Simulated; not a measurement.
# Co3F9, r2SCAN +U: a self-consistent calculation at fixed positions

Program: an electronic-structure code (development build), plane waves with its own PAW datasets. The cell matches entry 1010416 of the Crystallography Open Database, at 0.983 times its volume per atom. It carries a charge of -2 e.

## Input

Lengths are in Å, energies in eV and positions fractional. Keys for the starting density, mixing and convergence are left out.

```yaml
crystal:
  lattice:
    - [5.030619, 0.0, 0.0]
    - [-2.515309, 4.356645, 0.0]
    - [0.0, 0.0, 6.591502]
  atoms:
    - { symbol: Co, position: [0.0, 0.0, 0.0] }
    - { symbol: Co, position: [0.3333, 0.6667, 0.667] }
    - { symbol: Co, position: [0.6667, 0.3333, 0.333] }
    - { symbol: F, position: [0.667, 0.667, 0.5] }
    - { symbol: F, position: [0.333, 0.0, 0.5] }
    - { symbol: F, position: [0.0, 0.333, 0.5] }
    - { symbol: F, position: [0.167, 0.833, 0.167] }
    - { symbol: F, position: [0.167, 0.334, 0.167] }
    - { symbol: F, position: [0.666, 0.833, 0.167] }
    - { symbol: F, position: [0.833, 0.167, 0.833] }
    - { symbol: F, position: [0.334, 0.167, 0.833] }
    - { symbol: F, position: [0.833, 0.666, 0.833] }
kpoints:
  mp_grid: { grid: [4, 4, 3], shift: [0.0, 0.0, 0.0] }
magnetization:
  spin_polarized: false
scf:
  occupations: { method: methfessel_paxton, width: 0.0216 }
  lower_state_search: "off"
hamiltonian:
  pseudopotentials: { kind: paw }
  xc: r2scan
  hubbard:
    projectors: all-electron-ortho-atomic
    sites: [{ species: Co, l: d, u_eff: 6.87 }]
total_charge: -2
basis:
  ecutwfc: 500
```

## Result

- Free energy: -22655.8537 eV per cell, -1887.9878 eV per atom (its zero depends on the PAW datasets)
- Energy extrapolated to zero smearing: -22655.8537 eV per cell
- Valence electrons: 116
- k-points at the start of the run: 17
- Spin: not polarised

Electrons near each atom are the smooth valence density's integral over a sphere (radii in Å: Co 1.39, F 0.96). The spheres may overlap, only waves up to 11 Å⁻¹ are summed, and the values aren't ionic charges.

| Atom | Electrons |
|---|---|
| Co 1 | 18.51 |
| Co 2 | 16.05 |
| Co 3 | 16.05 |
| F 4 | 6.71 |
| F 5 | 6.74 |
| F 6 | 6.74 |
| F 7 | 6.77 |
| F 8 | 6.77 |
| F 9 | 6.77 |
| F 10 | 6.77 |
| F 11 | 6.77 |
| F 12 | 6.77 |

Eigenvalues of the Hubbard occupation matrices (for one spin):

- Co 1 3d: 0.27 0.27 1.00 1.00 1.00
- Co 2 3d: 0.07 0.62 1.00 1.00 1.00
- Co 3 3d: 0.07 0.62 1.00 1.00 1.00

Long-wave Fourier components of the smooth valence density, as the integral over the cell of the density times exp(-iG·r), in electrons:

| h k l | d, Å | Re | Im |
|---|---|---|---|
| 0 0 1 | 6.591 | 0.03 | 0.00 |
| 1 0 0 | 4.357 | 6.33 | -0.02 |
| 0 1 0 | 4.357 | 6.33 | -0.02 |
| 1 -1 0 | 4.357 | 6.28 | 0.00 |
| 1 0 1 | 3.635 | 34.0 | 0.04 |
| 1 0 -1 | 3.635 | 12.0 | -0.06 |
| 0 1 1 | 3.635 | 12.0 | -0.06 |
| 0 1 -1 | 3.635 | 34.0 | 0.04 |
| 1 -1 1 | 3.635 | 12.1 | 0.00 |
| 1 -1 -1 | 3.635 | 33.9 | 0.00 |
| 0 0 2 | 3.296 | -0.17 | 0.00 |
| 0 1 2 | 2.628 | 39.8 | -0.01 |
| 0 1 -2 | 2.628 | -10.4 | 0.07 |
| 1 0 2 | 2.628 | -10.4 | 0.07 |

This state isn't known to be the ground state. Spin polarisation was switched off, and a magnetic state may lie much lower.
